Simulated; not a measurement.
# Li4S2O8H, r2SCAN: a self-consistent calculation at fixed positions

Program: an electronic-structure code (development build), plane waves with its own PAW datasets. The cell is a crystal's, with a point defect. It was generated, and needn't be a real material.

## Input

Lengths are in Å, energies in eV and positions fractional. Keys for the starting density, mixing and convergence are left out.

```yaml
crystal:
  lattice:
    - [2.695474, 4.013205, -0.107787]
    - [2.630886, -3.969682, 0.016296]
    - [0.103199, 0.094313, -6.182675]
  atoms:
    - { symbol: Li, position: [0.50517, 0.504881, 0.000952] }
    - { symbol: Li, position: [0.49486, 0.488565, 0.491313] }
    - { symbol: Li, position: [0.18978, 0.805869, 0.752316] }
    - { symbol: Li, position: [0.794756, 0.192695, 0.238548] }
    - { symbol: S, position: [0.852254, 0.139366, 0.745461] }
    - { symbol: S, position: [0.139282, 0.84474, 0.250455] }
    - { symbol: O, position: [0.238064, 0.763342, 0.441126] }
    - { symbol: O, position: [0.749201, 0.241842, 0.937124] }
    - { symbol: O, position: [0.75665, 0.256072, 0.556873] }
    - { symbol: O, position: [0.253227, 0.746493, 0.047982] }
    - { symbol: O, position: [0.732764, 0.821177, 0.754196] }
    - { symbol: O, position: [0.26438, 0.18551, 0.245018] }
    - { symbol: O, position: [0.804042, 0.722797, 0.245513] }
    - { symbol: O, position: [0.170223, 0.264745, 0.744722] }
    - { symbol: H, position: [0.827664, 0.873046, 0.497965] }
kpoints:
  mp_grid: { grid: [4, 4, 3], shift: [0.0, 0.0, 0.5] }
magnetization:
  spin_polarized: false
scf:
  occupations: { method: fermi_dirac }
  lower_state_search: "off"
hamiltonian:
  pseudopotentials: { kind: paw }
  xc: r2scan
total_charge: 1
basis:
  ecutwfc: 500
```

## Result

- Free energy: -7206.1533 eV per cell, -480.4102 eV per atom (its zero depends on the PAW datasets)
- Energy extrapolated to zero smearing: -7206.1533 eV per cell
- Valence electrons: 72
- k-points at the start of the run: 26
- Spin: not polarised

Electrons near each atom are the smooth valence density's integral over a sphere (radii in Å: Li 1.40, S 1.32, O 0.95, H 0.66). The spheres may overlap, only waves up to 11 Å⁻¹ are summed, and the values aren't ionic charges.

| Atom | Electrons |
|---|---|
| Li 1 | 3.21 |
| Li 2 | 3.15 |
| Li 3 | 3.19 |
| Li 4 | 3.12 |
| S 5 | 11.34 |
| S 6 | 10.31 |
| O 7 | 6.09 |
| O 8 | 6.09 |
| O 9 | 6.00 |
| O 10 | 5.97 |
| O 11 | 6.05 |
| O 12 | 5.95 |
| O 13 | 5.90 |
| O 14 | 6.07 |
| H 15 | 0.42 |

Long-wave Fourier components of the smooth valence density, as its integral over the cell times exp(-iG·r), in electrons:

| h k l | d, Å | Re | Im |
|---|---|---|---|
| 0 0 1 | 6.178 | -0.28 | 0.27 |
| 1 0 0 | 4.460 | 5.58 | 0.89 |
| 0 1 0 | 4.397 | 5.28 | 0.12 |
| 1 -1 0 | 3.990 | -3.14 | 0.28 |
| 1 0 1 | 3.696 | -9.73 | 0.61 |
| 0 1 1 | 3.601 | 8.22 | 1.00 |
| 0 1 -1 | 3.564 | -8.86 | -0.56 |
| 1 0 -1 | 3.542 | 7.41 | -1.08 |
| 1 -1 1 | 3.399 | -13.4 | 0.23 |
| 1 -1 -1 | 3.306 | 12.0 | 1.52 |
| 0 0 2 | 3.089 | -8.30 | 0.02 |
| 1 1 0 | 2.662 | 11.1 | -0.12 |
| 1 0 2 | 2.595 | -8.62 | -0.68 |
| 0 1 2 | 2.541 | -9.32 | 0.91 |

This state isn't known to be the ground state.
